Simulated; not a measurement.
# Sm2Rh6B4, r2SCAN: a self-consistent calculation at fixed positions

Program: an electronic-structure code (development build), plane waves with its own PAW datasets. The cell matches entry 1510815 of the Crystallography Open Database, at 1.037 times its volume per atom.

## Input

Lengths are in Å, energies in eV and positions fractional. Keys for the starting density, mixing and convergence are left out.

```yaml
crystal:
  lattice:
    - [10.99918412, 0.0, 0.0]
    - [-2.74979603, 4.76279046, 0.0]
    - [0.0, 0.0, 3.14710689]
  atoms:
    - { symbol: Sm, position: [0.0, 0.0, 0.0], spin: 5.0 }
    - { symbol: Sm, position: [0.5, 0.0, 0.0], spin: 5.0 }
    - { symbol: Rh, position: [0.25, 0.0, 0.5], spin: 1.0 }
    - { symbol: Rh, position: [0.75, 0.0, 0.5], spin: 1.0 }
    - { symbol: Rh, position: [0.25, 0.5, 0.5], spin: 1.0 }
    - { symbol: Rh, position: [0.75, 0.5, 0.5], spin: 1.0 }
    - { symbol: Rh, position: [0.0, 0.5, 0.5], spin: 1.0 }
    - { symbol: Rh, position: [0.5, 0.5, 0.5], spin: 1.0 }
    - { symbol: B, position: [0.16665, 0.6667, 0.0] }
    - { symbol: B, position: [0.66665, 0.6667, 0.0] }
    - { symbol: B, position: [0.3333, 0.3333, 0.0] }
    - { symbol: B, position: [0.8333, 0.3333, 0.0] }
kpoints:
  mp_grid: { grid: [2, 4, 6], shift: [0.5, 0.0, 0.0] }
magnetization:
  spin_polarized: true
scf:
  occupations: { method: fermi_dirac }
hamiltonian:
  pseudopotentials: { kind: paw }
  xc: r2scan
basis:
  ecutwfc: 500
```

## Result

- Free energy: -55642.5658 eV per cell, -4636.8805 eV per atom (its zero depends on the PAW datasets)
- Energy extrapolated to zero smearing: -55642.4149 eV per cell
- Valence electrons: 146
- k-points at the start of the run: 24 (the crystal's symmetry wasn't imposed)
- Spin: collinear
- Total spin moment of the cell: about 10.8 μB

Electrons near each atom are the smooth valence density's integral over a sphere (radii in Å: Sm 1.40, Rh 1.40, B 1.15). The spheres may overlap, only waves up to 11 Å⁻¹ are summed, and the values aren't ionic charges. The spin moments are the program's own, from other spheres that don't overlap.

| Atom | Electrons | Spin moment, μB |
|---|---|---|
| Sm 1 | 13.76 | 5.48 |
| Sm 2 | 13.76 | 5.48 |
| Rh 3 | 16.58 | -0.08 |
| Rh 4 | 16.58 | -0.08 |
| Rh 5 | 16.58 | -0.06 |
| Rh 6 | 16.58 | -0.06 |
| Rh 7 | 16.58 | -0.08 |
| Rh 8 | 16.58 | -0.08 |
| B 9 | 2.90 | -0.01 |
| B 10 | 2.90 | -0.01 |
| B 11 | 2.90 | -0.01 |
| B 12 | 2.90 | -0.01 |

Long-wave Fourier components of the smooth valence density, as its integral over the cell times exp(-iG·r), in electrons:

| h k l | d, Å | Re | Im |
|---|---|---|---|
| 0 1 0 | 4.763 | -8.18 | 0.00 |
| 2 0 0 | 4.763 | -8.18 | 0.00 |
| 2 -1 0 | 4.763 | -8.19 | 0.00 |
| 0 0 1 | 3.147 | -42.8 | 0.00 |
| 2 1 0 | 2.750 | 0.30 | 0.00 |
| 2 -2 0 | 2.750 | 0.26 | 0.00 |
| 4 -1 0 | 2.750 | 0.27 | 0.00 |
| 0 1 1 | 2.626 | 31.9 | 0.00 |
| 0 1 -1 | 2.626 | 31.9 | 0.00 |
| 2 0 1 | 2.626 | 31.9 | 0.00 |
| 2 0 -1 | 2.626 | 31.9 | 0.00 |
| 2 -1 1 | 2.626 | 31.9 | 0.00 |
| 2 -1 -1 | 2.626 | 31.9 | 0.00 |
| 0 2 0 | 2.381 | 62.4 | 0.00 |

This state isn't known to be the ground state. An open f shell has many self-consistent states, and a run often ends in a higher one.
